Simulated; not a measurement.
# C4N2H4, r2SCAN50: a self-consistent calculation at fixed positions

Program: an electronic-structure code (development build), plane waves with its own PAW datasets. The system is an isolated atom, molecule or cluster in a periodic box.

## Input

Lengths are in Å, energies in eV and positions fractional. Keys for the starting density, mixing and convergence are left out.

```yaml
crystal:
  lattice:
    - [12.383898, 0.0, 0.0]
    - [0.0, 11.892738, 0.0]
    - [0.0, 0.0, 13.089487]
  atoms:
    - { symbol: C, position: [0.548651669, 0.446955616, 0.416099734] }
    - { symbol: C, position: [0.572204568, 0.559635839, 0.440663135] }
    - { symbol: "N", position: [0.530792382, 0.612543622, 0.527301394] }
    - { symbol: C, position: [0.452367989, 0.55074999, 0.588967805] }
    - { symbol: C, position: [0.431162722, 0.434981553, 0.556789166] }
    - { symbol: "N", position: [0.476487061, 0.387456378, 0.473368822] }
    - { symbol: H, position: [0.588221458, 0.41375321, 0.352031903] }
    - { symbol: H, position: [0.627910612, 0.611953385, 0.401387675] }
    - { symbol: H, position: [0.418533505, 0.58108023, 0.647968097] }
    - { symbol: H, position: [0.372089388, 0.390076572, 0.603644804] }
kpoints:
  mp_grid: { grid: [1, 1, 1], shift: [0, 0, 0] }
magnetization:
  spin_polarized: false
scf:
  occupations: { method: fermi_dirac }
hamiltonian:
  pseudopotentials: { kind: paw }
  xc: r2scan50
basis:
  ecutwfc: 500
```

## Result

- Free energy: -1835.3235 eV per cell, -183.5323 eV per atom (its zero depends on the PAW datasets)
- Valence electrons: 30
- k-points at the start of the run: 1
- Spin: not polarised

Electrons near each atom are the smooth valence density's integral over a sphere (radii in Å: C 1.06, N 1.02, H 0.66). The spheres may overlap, only waves up to 11 Å⁻¹ are summed, and the values aren't ionic charges.

| Atom | Electrons |
|---|---|
| C 1 | 4.77 |
| C 2 | 4.70 |
| N 3 | 5.18 |
| C 4 | 4.58 |
| C 5 | 4.67 |
| N 6 | 5.40 |
| H 7 | 0.93 |
| H 8 | 0.91 |
| H 9 | 1.07 |
| H 10 | 0.88 |

Long-wave Fourier components of the smooth valence density, as its integral over the cell times exp(-iG·r), in electrons:

| h k l | d, Å | Re | Im |
|---|---|---|---|
| 0 0 1 | 13.089 | -26.4 | 0.09 |
| 1 0 0 | 12.384 | -27.1 | 0.36 |
| 0 1 0 | 11.893 | -24.8 | -0.18 |
| 1 0 1 | 8.996 | 27.3 | -0.45 |
| 1 0 -1 | 8.996 | 20.5 | -0.24 |
| 0 1 1 | 8.802 | 20.4 | 0.09 |
| 0 1 -1 | 8.802 | 23.1 | 0.26 |
| 1 1 0 | 8.578 | 20.4 | -0.10 |
| 1 -1 0 | 8.578 | 24.4 | -0.48 |
| 1 1 1 | 7.175 | -19.2 | 0.13 |
| 1 1 -1 | 7.175 | -16.2 | 0.06 |
| 1 -1 1 | 7.175 | -26.0 | 0.62 |
| 1 -1 -1 | 7.175 | -17.2 | 0.31 |
| 0 0 2 | 6.545 | 17.5 | -0.08 |

This state isn't known to be the ground state.
